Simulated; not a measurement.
# SrSi2Ir2, PBE: a self-consistent calculation at fixed positions

Program: an electronic-structure code (development build), plane waves with its own PAW datasets. The cell is a known structure type with other elements put in, then strained and with its atoms displaced. It was generated, and needn't be a real material.

## Input

Lengths are in Å, energies in eV and positions fractional. Keys for the starting density, mixing and convergence are left out.

```yaml
crystal:
  lattice:
    - [-0.085177, 4.108873, 0.010899]
    - [4.325168, -0.085177, -0.07599]
    - [2.214264, 1.998327, -4.989468]
  atoms:
    - { symbol: Sr, position: [0.056177, 0.961772, 0.968809] }
    - { symbol: Si, position: [0.339275, 0.324694, 0.317556] }
    - { symbol: Si, position: [0.622834, 0.586017, 0.759838] }
    - { symbol: Ir, position: [0.803309, 0.243487, 0.425299] }
    - { symbol: Ir, position: [0.22578, 0.713947, 0.542103] }
kpoints:
  mp_grid: { grid: [5, 5, 4], shift: [0.0, 0.0, 0.5] }
magnetization:
  spin_polarized: false
scf:
  occupations: { method: fermi_dirac }
  lower_state_search: "off"
hamiltonian:
  pseudopotentials: { kind: paw }
  xc: pbe
basis:
  ecutwfc: 420
```

## Result

- Free energy: -28688.1664 eV per cell, -5737.6333 eV per atom (its zero depends on the PAW datasets)
- Energy extrapolated to zero smearing: -28688.1322 eV per cell
- Valence electrons: 52
- k-points at the start of the run: 50
- Spin: not polarised

Electrons near each atom are the smooth valence density's integral over a sphere (radii in Å: Sr 1.40, Si 1.40, Ir 1.40). The spheres may overlap, only waves up to 11 Å⁻¹ are summed, and the values aren't ionic charges.

| Atom | Electrons |
|---|---|
| Sr 1 | 8.21 |
| Si 2 | 4.69 |
| Si 3 | 3.75 |
| Ir 4 | 16.42 |
| Ir 5 | 16.29 |

Long-wave Fourier components of the smooth valence density, as its integral over the cell times exp(-iG·r), in electrons:

| h k l | d, Å | Re | Im |
|---|---|---|---|
| 0 0 1 | 4.955 | -19.5 | -1.05 |
| 0 1 1 | 4.014 | -3.40 | 0.97 |
| 0 1 0 | 3.908 | 1.09 | 0.39 |
| 1 0 0 | 3.799 | 9.26 | -2.88 |
| 1 0 1 | 3.788 | 6.60 | -0.63 |
| 1 -1 0 | 3.038 | -13.4 | 1.48 |
| 1 1 1 | 2.918 | -12.8 | -2.08 |
| 0 1 2 | 2.671 | 14.4 | 5.53 |
| 1 -1 -1 | 2.624 | 16.5 | -7.56 |
| 1 0 -1 | 2.579 | -5.24 | 0.27 |
| 0 1 -1 | 2.579 | 12.2 | 0.96 |
| 1 0 2 | 2.568 | -3.08 | -1.08 |
| 1 -1 1 | 2.557 | 19.4 | -3.41 |
| 1 1 2 | 2.538 | 18.1 | 4.69 |

This state isn't known to be the ground state.
